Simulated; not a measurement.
# RbLuO2, a composed functional: a self-consistent calculation at fixed positions

Program: an electronic-structure code (development build), plane waves with its own PAW datasets. The cell matches entry 1528053 of the Crystallography Open Database, at 0.984 times its volume per atom.

## Input

Lengths are in Å, energies in eV and positions fractional. Keys for the starting density, mixing and convergence are left out.

```yaml
crystal:
  lattice:
    - [3.38164, 0.0, 0.0]
    - [-1.69082, 2.92859, 0.0]
    - [0.0, -1.95239, 6.34886]
  atoms:
    - { symbol: Rb, position: [0.0, 0.0, 0.0] }
    - { symbol: Lu, position: [0.5, 0.0, 0.5] }
    - { symbol: O, position: [0.223, 0.446, 0.669] }
    - { symbol: O, position: [0.777, 0.554, 0.331] }
kpoints:
  mp_grid: { grid: [6, 6, 3], shift: [0.0, 0.5, 0.5] }
magnetization:
  spin_polarized: false
scf:
  occupations: { method: gaussian, width: 0.045 }
  lower_state_search: "off"
hamiltonian:
  pseudopotentials: { kind: paw }
  xc: { exchange: { b88: 0.45, rpw86: 0.55 }, correlation: pbe }
basis:
  ecutwfc: 420
```

## Result

- Free energy: -19227.7992 eV per cell, -4806.9498 eV per atom (its zero depends on the PAW datasets)
- Energy extrapolated to zero smearing: -19227.7992 eV per cell
- Valence electrons: 46
- k-points at the start of the run: 33
- Spin: not polarised

Electrons near each atom are the smooth valence density's integral over a sphere (radii in Å: Rb 1.40, Lu 1.40, O 0.95). The spheres may overlap, only waves up to 11 Å⁻¹ are summed, and the values aren't ionic charges.

| Atom | Electrons |
|---|---|
| Rb 1 | 7.56 |
| Lu 2 | 23.21 |
| O 3 | 5.73 |
| O 4 | 5.73 |

Long-wave Fourier components of the smooth valence density, as its integral over the cell times exp(-iG·r), in electrons:

| h k l | d, Å | Re | Im |
|---|---|---|---|
| 0 0 1 | 6.349 | -20.9 | 0.00 |
| 0 0 2 | 3.174 | 17.2 | 0.00 |
| 0 1 -1 | 2.895 | -11.3 | 0.00 |
| 1 0 0 | 2.895 | -11.3 | 0.00 |
| 1 -1 0 | 2.895 | -11.3 | 0.00 |
| 0 1 0 | 2.799 | 12.0 | 0.00 |
| 1 0 -1 | 2.799 | 12.0 | 0.00 |
| 1 -1 1 | 2.799 | 12.0 | 0.00 |
| 0 1 -2 | 2.494 | 24.7 | 0.00 |
| 1 0 1 | 2.494 | 24.7 | 0.00 |
| 1 -1 -1 | 2.494 | 24.7 | 0.00 |
| 0 1 1 | 2.322 | -6.27 | 0.00 |
| 1 0 -2 | 2.322 | -6.27 | 0.00 |
| 1 -1 2 | 2.322 | -6.27 | 0.00 |

This state isn't known to be the ground state.
